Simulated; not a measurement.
# F12Ta2Ag2, a composed functional: a self-consistent calculation at fixed positions

Program: an electronic-structure code (development build), plane waves with its own PAW datasets. The cell is a slab in vacuum. It was generated, and needn't be a real material.

## Input

Lengths are in Å, energies in eV and positions fractional. Keys for the starting density, mixing and convergence are left out.

```yaml
crystal:
  lattice:
    - [5.008786, 0.0, 0.0]
    - [-0.18659, 9.415603, 0.0]
    - [0.0, 0.0, 15.747951]
  atoms:
    - { symbol: F, position: [0.69829, 0.990273, 0.197738] }
    - { symbol: F, position: [0.730042, 0.503158, 0.046846] }
    - { symbol: F, position: [0.269748, 0.00133, 0.055582] }
    - { symbol: F, position: [0.254552, 0.490616, 0.195239] }
    - { symbol: F, position: [0.167019, 0.12291, 0.222193] }
    - { symbol: F, position: [0.800491, 0.624787, 0.218624] }
    - { symbol: F, position: [0.812281, 0.133829, 0.027812] }
    - { symbol: F, position: [0.190494, 0.633327, 0.027174] }
    - { symbol: F, position: [0.807925, 0.354477, 0.221898] }
    - { symbol: F, position: [0.171209, 0.853214, 0.221176] }
    - { symbol: F, position: [0.183947, 0.364328, 0.030588] }
    - { symbol: F, position: [0.814672, 0.86412, 0.028763] }
    - { symbol: Ta, position: [0.976172, 0.995127, 0.283818] }
    - { symbol: Ta, position: [0.988135, 0.486252, 0.280659] }
    - { symbol: Ag, position: [0.490294, 0.245218, 0.127629] }
    - { symbol: Ag, position: [0.488658, 0.744453, 0.125143] }
kpoints:
  mp_grid: { grid: [4, 2, 1], shift: [0.0, 0.0, 0.0] }
magnetization:
  spin_polarized: false
scf:
  occupations: { method: fermi_dirac, width: 0.01 }
  lower_state_search: "off"
hamiltonian:
  pseudopotentials: { kind: paw }
  xc: { exchange: { slater: 0.11, rpbe: 0.89 }, correlation: pbe }
basis:
  ecutwfc: 420
```

## Result

- Free energy: -44636.0403 eV per cell, -2789.7525 eV per atom (its zero depends on the PAW datasets)
- Energy extrapolated to zero smearing: -44636.0330 eV per cell
- Valence electrons: 148
- k-points at the start of the run: 6
- Spin: not polarised

Electrons near each atom are the smooth valence density's integral over a sphere (radii in Å: F 0.96, Ta 1.40, Ag 1.40). The spheres may overlap, only waves up to 11 Å⁻¹ are summed, and the values aren't ionic charges.

| Atom | Electrons |
|---|---|
| F 1 | 6.65 |
| F 2 | 6.41 |
| F 3 | 6.42 |
| F 4 | 6.67 |
| F 5 | 6.74 |
| F 6 | 6.70 |
| F 7 | 6.39 |
| F 8 | 6.40 |
| F 9 | 6.77 |
| F 10 | 6.68 |
| F 11 | 6.40 |
| F 12 | 6.39 |
| Ta 13 | 11.47 |
| Ta 14 | 11.69 |
| Ag 15 | 17.65 |
| Ag 16 | 17.63 |

Long-wave Fourier components of the smooth valence density, as its integral over the cell times exp(-iG·r), in electrons:

| h k l | d, Å | Re | Im |
|---|---|---|---|
| 0 0 1 | 15.748 | 71.8 | -100 |
| 0 1 0 | 9.416 | -0.04 | -0.49 |
| 0 1 1 | 8.081 | -1.37 | 0.24 |
| 0 1 -1 | 8.081 | 0.19 | 0.92 |
| 0 0 2 | 7.874 | -20.2 | -62.1 |
| 0 1 2 | 6.040 | -0.10 | 1.34 |
| 0 1 -2 | 6.040 | -0.99 | 0.86 |
| 0 0 3 | 5.249 | -7.38 | -1.66 |
| 1 0 0 | 5.008 | 3.71 | 0.49 |
| 1 0 1 | 4.772 | -15.8 | -6.75 |
| 1 0 -1 | 4.772 | -17.2 | 3.31 |
| 0 2 0 | 4.708 | 5.93 | 0.76 |
| 0 1 3 | 4.585 | 0.82 | -0.33 |
| 0 1 -3 | 4.585 | -0.80 | 0.27 |

This state isn't known to be the ground state.
